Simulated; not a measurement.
# I2NC5H3, LDA: a self-consistent calculation at fixed positions

Program: an electronic-structure code (development build), plane waves with its own PAW datasets. The cell matches entry 2012993 of the Crystallography Open Database, at 0.985 times its volume per atom.

## Input

Lengths are in Å, energies in eV and positions fractional. Keys for the starting density, mixing and convergence are left out.

```yaml
crystal:
  lattice:
    - [0.0, 8.46188866, 3.08206548]
    - [3.38450674, 0.0, 3.08206548]
    - [3.38450674, 8.46188866, 0.0]
  atoms:
    - { symbol: I, position: [0.68431, 0.02609, 0.97391] }
    - { symbol: I, position: [0.02609, 0.68431, 0.31569] }
    - { symbol: "N", position: [0.7865, 0.7865, 0.2135] }
    - { symbol: C, position: [0.608, 0.7396, 0.2604] }
    - { symbol: C, position: [0.7396, 0.608, 0.392] }
    - { symbol: C, position: [0.3793, 0.5213, 0.4787] }
    - { symbol: C, position: [0.5213, 0.3793, 0.6207] }
    - { symbol: H, position: [0.2595, 0.4975, 0.5025] }
    - { symbol: H, position: [0.4975, 0.2595, 0.7405] }
    - { symbol: C, position: [0.342, 0.342, 0.658] }
    - { symbol: H, position: [0.1914, 0.1914, 0.8086] }
kpoints:
  mp_grid: { grid: [4, 4, 4], shift: [0.5, 0.5, 0.0] }
magnetization:
  spin_polarized: false
scf:
  occupations: { method: fermi_dirac }
hamiltonian:
  pseudopotentials: { kind: paw }
  xc: lda
basis:
  ecutwfc: 420
```

## Result

- Free energy: -16343.2708 eV per cell, -1485.7519 eV per atom (its zero depends on the PAW datasets)
- Energy extrapolated to zero smearing: -16343.2708 eV per cell
- Valence electrons: 62
- k-points at the start of the run: 15
- Spin: not polarised

Electrons near each atom are the smooth valence density's integral over a sphere (radii in Å: I 1.40, N 1.02, C 1.06, H 0.66). The spheres may overlap, only waves up to 11 Å⁻¹ are summed, and the values aren't ionic charges.

| Atom | Electrons |
|---|---|
| I 1 | 15.15 |
| I 2 | 15.15 |
| N 3 | 5.56 |
| C 4 | 4.72 |
| C 5 | 4.72 |
| C 6 | 4.93 |
| C 7 | 4.93 |
| H 8 | 1.10 |
| H 9 | 1.10 |
| C 10 | 4.91 |
| H 11 | 1.09 |

Long-wave Fourier components of the smooth valence density, as its integral over the cell times exp(-iG·r), in electrons:

| h k l | d, Å | Re | Im |
|---|---|---|---|
| 1 0 1 | 8.462 | 2.06 | 0.00 |
| 0 0 1 | 4.401 | -1.47 | -12.8 |
| 0 1 0 | 4.401 | -1.47 | 12.8 |
| 1 0 0 | 4.401 | -1.47 | 12.8 |
| 1 1 1 | 4.401 | -1.47 | 12.8 |
| 2 0 2 | 4.231 | -5.79 | 0.00 |
| 1 0 2 | 3.545 | -15.7 | 15.7 |
| 1 -1 1 | 3.545 | -15.7 | 15.7 |
| 2 0 1 | 3.545 | -15.7 | -15.7 |
| 2 1 2 | 3.545 | -15.7 | -15.7 |
| 0 1 1 | 3.385 | 40.6 | 0.00 |
| 1 1 2 | 3.143 | 1.67 | 0.00 |
| 1 -1 0 | 3.143 | 1.67 | 0.00 |
| 1 1 0 | 3.082 | -8.14 | 23.7 |

This state isn't known to be the ground state.
